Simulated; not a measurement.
# Co2F4, r2SCAN +U: a self-consistent calculation at fixed positions

Program: an electronic-structure code (development build), plane waves with its own PAW datasets. The cell is a known structure type with other elements put in, at an estimated volume. It was generated, and needn't be a real material.

## Input

Lengths are in Å, energies in eV and positions fractional. Keys for the starting density, mixing and convergence are left out.

```yaml
crystal:
  lattice:
    - [4.80168219, 0.0, 0.0]
    - [0.0, 4.80168219, 0.0]
    - [0.0, 0.0, 3.15639384]
  atoms:
    - { symbol: Co, position: [0.0, 0.0, 0.0], spin: 3.0 }
    - { symbol: Co, position: [0.5, 0.5, 0.5], spin: -3.0 }
    - { symbol: F, position: [0.304, 0.304, 0.0] }
    - { symbol: F, position: [0.696, 0.696, 0.0] }
    - { symbol: F, position: [0.804, 0.196, 0.5] }
    - { symbol: F, position: [0.196, 0.804, 0.5] }
kpoints:
  mp_grid: { grid: [4, 4, 6], shift: [0.0, 0.0, 0.5] }
magnetization:
  spin_polarized: true
scf:
  occupations: { method: fermi_dirac, width: 0.0544 }
hamiltonian:
  pseudopotentials: { kind: paw }
  xc: r2scan
  hubbard:
    projectors: all-electron-ortho-atomic
    sites: [{ species: Co, l: d, u_eff: 3.07 }]
basis:
  ecutwfc: 500
```

## Result

- Free energy: -13503.3023 eV per cell, -2250.5504 eV per atom (its zero depends on the PAW datasets)
- Energy extrapolated to zero smearing: -13503.3023 eV per cell
- Valence electrons: 62
- k-points at the start of the run: 21
- Spin: collinear
- Total spin moment of the cell: about 0.0 μB

Electrons near each atom are the smooth valence density's integral over a sphere (radii in Å: Co 1.39, F 0.96). The spheres may overlap, only waves up to 11 Å⁻¹ are summed, and the values aren't ionic charges. The spin moments are the program's own, from other spheres that don't overlap.

| Atom | Electrons | Spin moment, μB |
|---|---|---|
| Co 1 | 16.24 | 2.67 |
| Co 2 | 16.24 | -2.67 |
| F 3 | 6.78 | -0.02 |
| F 4 | 6.78 | -0.02 |
| F 5 | 6.78 | 0.02 |
| F 6 | 6.78 | 0.02 |

Long-wave Fourier components of the smooth valence density, as its integral over the cell times exp(-iG·r), in electrons:

| h k l | d, Å | Re | Im |
|---|---|---|---|
| 1 1 0 | 3.395 | 28.7 | 0.00 |
| 1 -1 0 | 3.395 | 28.7 | 0.00 |
| 0 1 1 | 2.638 | 16.4 | 0.00 |
| 0 1 -1 | 2.638 | 16.4 | 0.00 |
| 1 0 1 | 2.638 | 16.4 | 0.00 |
| 1 0 -1 | 2.638 | 16.4 | 0.00 |
| 0 2 0 | 2.401 | 7.22 | 0.00 |
| 2 0 0 | 2.401 | 7.22 | 0.00 |
| 1 1 1 | 2.312 | -16.4 | 0.00 |
| 1 1 -1 | 2.312 | -16.4 | 0.00 |
| 1 -1 1 | 2.312 | 16.4 | 0.00 |
| 1 -1 -1 | 2.312 | 16.4 | 0.00 |
| 1 2 0 | 2.147 | 10.2 | 0.00 |
| 1 -2 0 | 2.147 | -10.2 | 0.00 |

This state isn't known to be the ground state.
